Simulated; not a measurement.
# HgNa4P2, r2SCAN: a self-consistent calculation at fixed positions

Program: an electronic-structure code (development build), plane waves with its own PAW datasets. The cell is a known structure type with other elements put in, at an estimated volume. It was generated, and needn't be a real material.

## Input

Lengths are in Å, energies in eV and positions fractional. Keys for the starting density, mixing and convergence are left out.

```yaml
crystal:
  lattice:
    - [2.845533, 4.928608, 0.0]
    - [-2.845533, 4.928608, 0.0]
    - [-2.845533, 1.642866, 9.010608]
  atoms:
    - { symbol: Hg, position: [0.0, 0.0, 0.0] }
    - { symbol: Na, position: [0.3921, 0.2158, 0.1763] }
    - { symbol: Na, position: [0.6079, 0.7842, 0.8237] }
    - { symbol: P, position: [0.0884, 0.8232, 0.2652] }
    - { symbol: P, position: [0.9116, 0.1768, 0.7348] }
    - { symbol: Na, position: [0.208, 0.584, 0.624] }
    - { symbol: Na, position: [0.792, 0.416, 0.376] }
kpoints:
  mp_grid: { grid: [4, 4, 2], shift: [0.0, 0.5, 0.0] }
magnetization:
  spin_polarized: false
scf:
  occupations: { method: fermi_dirac }
  lower_state_search: "off"
hamiltonian:
  pseudopotentials: { kind: paw }
  xc: r2scan
basis:
  ecutwfc: 500
```

## Result

- Free energy: -21302.5991 eV per cell, -3043.2284 eV per atom (its zero depends on the PAW datasets)
- Energy extrapolated to zero smearing: -21302.5983 eV per cell
- Valence electrons: 66
- k-points at the start of the run: 12
- Spin: not polarised

Electrons near each atom are the smooth valence density's integral over a sphere (radii in Å: Hg 1.40, Na 1.40, P 1.39). The spheres may overlap, only waves up to 11 Å⁻¹ are summed, and the values aren't ionic charges.

| Atom | Electrons |
|---|---|
| Hg 1 | 18.72 |
| Na 2 | 8.12 |
| Na 3 | 8.12 |
| P 4 | 4.31 |
| P 5 | 4.31 |
| Na 6 | 8.12 |
| Na 7 | 8.12 |

Long-wave Fourier components of the smooth valence density, as its integral over the cell times exp(-iG·r), in electrons:

| h k l | d, Å | Re | Im |
|---|---|---|---|
| 0 0 1 | 9.011 | 13.4 | 0.00 |
| 1 1 0 | 4.849 | 14.7 | 0.00 |
| 0 1 1 | 4.849 | 14.7 | 0.00 |
| 1 0 0 | 4.849 | 14.7 | 0.00 |
| 1 1 1 | 4.630 | 9.37 | 0.00 |
| 0 1 0 | 4.630 | 9.37 | 0.00 |
| 1 0 -1 | 4.630 | 9.37 | 0.00 |
| 0 0 2 | 4.505 | 0.15 | 0.00 |
| 1 1 -1 | 3.982 | 5.45 | 0.00 |
| 1 0 1 | 3.982 | 5.45 | 0.00 |
| 0 1 2 | 3.982 | 5.45 | 0.00 |
| 0 1 -1 | 3.642 | 37.0 | 0.00 |
| 1 1 2 | 3.642 | 37.0 | 0.00 |
| 1 0 -2 | 3.642 | 37.0 | 0.00 |

This state isn't known to be the ground state.
